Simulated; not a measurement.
# Mg2H4, PBE: a self-consistent calculation at fixed positions

Program: an electronic-structure code (development build), plane waves with its own PAW datasets. The cell is strained, with displaced atoms. It was generated, and needn't be a real material.

## Input

Lengths are in Å, energies in eV and positions fractional. Keys for the starting density, mixing and convergence are left out.

```yaml
crystal:
  lattice:
    - [4.922831, 0.063838, 0.188052]
    - [0.063838, 4.637132, -0.0531]
    - [0.124514, -0.035159, 2.983346]
  atoms:
    - { symbol: Mg, position: [0.99134, 0.984506, 0.994856] }
    - { symbol: Mg, position: [0.499336, 0.485777, 0.501529] }
    - { symbol: H, position: [0.303069, 0.30072, 0.001051] }
    - { symbol: H, position: [0.202011, 0.80579, 0.509885] }
    - { symbol: H, position: [0.70306, 0.689359, 0.006338] }
    - { symbol: H, position: [0.808028, 0.191375, 0.508568] }
kpoints:
  mp_grid: { grid: [4, 4, 6], shift: [0.0, 0.5, 0.0] }
magnetization:
  spin_polarized: false
scf:
  occupations: { method: fermi_dirac }
  lower_state_search: "off"
hamiltonian:
  pseudopotentials: { kind: paw }
  xc: pbe
basis:
  ecutwfc: 420
```

## Result

- Free energy: -3911.9924 eV per cell, -651.9987 eV per atom (its zero depends on the PAW datasets)
- Energy extrapolated to zero smearing: -3911.9924 eV per cell
- Valence electrons: 24
- k-points at the start of the run: 48
- Spin: not polarised

Electrons near each atom are the smooth valence density's integral over a sphere (radii in Å: Mg 1.40, H 0.66). The spheres may overlap, only waves up to 11 Å⁻¹ are summed, and the values aren't ionic charges.

| Atom | Electrons |
|---|---|
| Mg 1 | 8.97 |
| Mg 2 | 8.95 |
| H 3 | 0.67 |
| H 4 | 0.68 |
| H 5 | 0.67 |
| H 6 | 0.68 |

Long-wave Fourier components of the smooth valence density, as its integral over the cell times exp(-iG·r), in electrons:

| h k l | d, Å | Re | Im |
|---|---|---|---|
| 1 0 0 | 4.909 | 0.02 | 0.41 |
| 0 1 0 | 4.635 | 0.01 | 0.06 |
| 1 1 0 | 3.419 | 15.1 | 1.78 |
| 1 -1 0 | 3.324 | 15.1 | -0.98 |
| 0 0 1 | 2.976 | -0.01 | 0.36 |
| 1 0 1 | 2.640 | 12.4 | 0.61 |
| 0 1 -1 | 2.533 | 12.0 | 1.01 |
| 0 1 1 | 2.476 | 11.9 | 1.38 |
| 1 0 -1 | 2.459 | 11.9 | 0.21 |
| 2 0 0 | 2.455 | 10.8 | 0.87 |
| 0 2 0 | 2.317 | 10.6 | 2.28 |
| 1 -1 1 | 2.301 | 2.23 | 0.34 |
| 1 1 1 | 2.288 | -2.29 | 0.73 |
| 1 1 -1 | 2.204 | -2.04 | 0.02 |

This state isn't known to be the ground state.
